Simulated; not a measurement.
# H4Hf2Zr3, PBEsol: a self-consistent calculation at fixed positions

Program: an electronic-structure code (development build), plane waves with its own PAW datasets. The cell is a stack of two films. It was generated, and needn't be a real material.

## Input

Lengths are in Å, energies in eV and positions fractional. Keys for the starting density, mixing and convergence are left out.

```yaml
crystal:
  lattice:
    - [3.263342, -0.002594, 0.099078]
    - [-0.733563, 3.0888, -0.050912]
    - [0.398541, -0.11928, 12.725613]
  atoms:
    - { symbol: H, position: [0.199719, 0.830538, 0.050177] }
    - { symbol: H, position: [0.675672, 0.337005, 0.257592] }
    - { symbol: H, position: [0.699707, 0.348842, 0.055713] }
    - { symbol: H, position: [0.170724, 0.84038, 0.250776] }
    - { symbol: Hf, position: [0.169578, 0.327079, 0.152007] }
    - { symbol: Hf, position: [0.677898, 0.853815, 0.357803] }
    - { symbol: Zr, position: [0.11176, 0.287606, 0.50433] }
    - { symbol: Zr, position: [0.617432, 0.784687, 0.689215] }
    - { symbol: Zr, position: [0.123611, 0.285191, 0.873079] }
kpoints:
  mp_grid: { grid: [6, 6, 2], shift: [0.0, 0.0, 0.0] }
magnetization:
  spin_polarized: false
scf:
  occupations: { method: fermi_dirac, width: 0.0496 }
  lower_state_search: "off"
hamiltonian:
  pseudopotentials: { kind: paw }
  xc: pbesol
basis:
  ecutwfc: 420
```

## Result

- Free energy: -43645.0072 eV per cell, -4849.4452 eV per atom (its zero depends on the PAW datasets)
- Energy extrapolated to zero smearing: -43644.9783 eV per cell
- Valence electrons: 92
- k-points at the start of the run: 40
- Spin: not polarised

Electrons near each atom are the smooth valence density's integral over a sphere (radii in Å: H 0.66, Hf 1.40, Zr 1.40). The spheres may overlap, only waves up to 11 Å⁻¹ are summed, and the values aren't ionic charges.

| Atom | Electrons |
|---|---|
| H 1 | 0.65 |
| H 2 | 0.72 |
| H 3 | 0.65 |
| H 4 | 0.72 |
| Hf 5 | 24.11 |
| Hf 6 | 24.26 |
| Zr 7 | 10.31 |
| Zr 8 | 10.04 |
| Zr 9 | 9.93 |

Long-wave Fourier components of the smooth valence density, as its integral over the cell times exp(-iG·r), in electrons:

| h k l | d, Å | Re | Im |
|---|---|---|---|
| 0 0 1 | 12.706 | -7.21 | -23.8 |
| 0 0 2 | 6.353 | -10.7 | 2.29 |
| 0 0 3 | 4.235 | -7.18 | -12.1 |
| 0 0 4 | 3.176 | -28.4 | 7.37 |
| 1 0 0 | 3.171 | 5.45 | -3.73 |
| 1 0 1 | 3.117 | 9.06 | -21.6 |
| 0 1 0 | 3.088 | 1.05 | -7.42 |
| 1 0 -1 | 3.037 | 10.5 | -17.3 |
| 0 1 -1 | 3.013 | -8.43 | -16.4 |
| 0 1 1 | 2.988 | -14.1 | -19.1 |
| 1 0 2 | 2.902 | -16.5 | -13.0 |
| 0 1 -2 | 2.798 | 16.3 | -22.0 |
| 1 0 -2 | 2.776 | 27.7 | 3.92 |
| 0 1 2 | 2.757 | -19.5 | 8.41 |

This state isn't known to be the ground state.
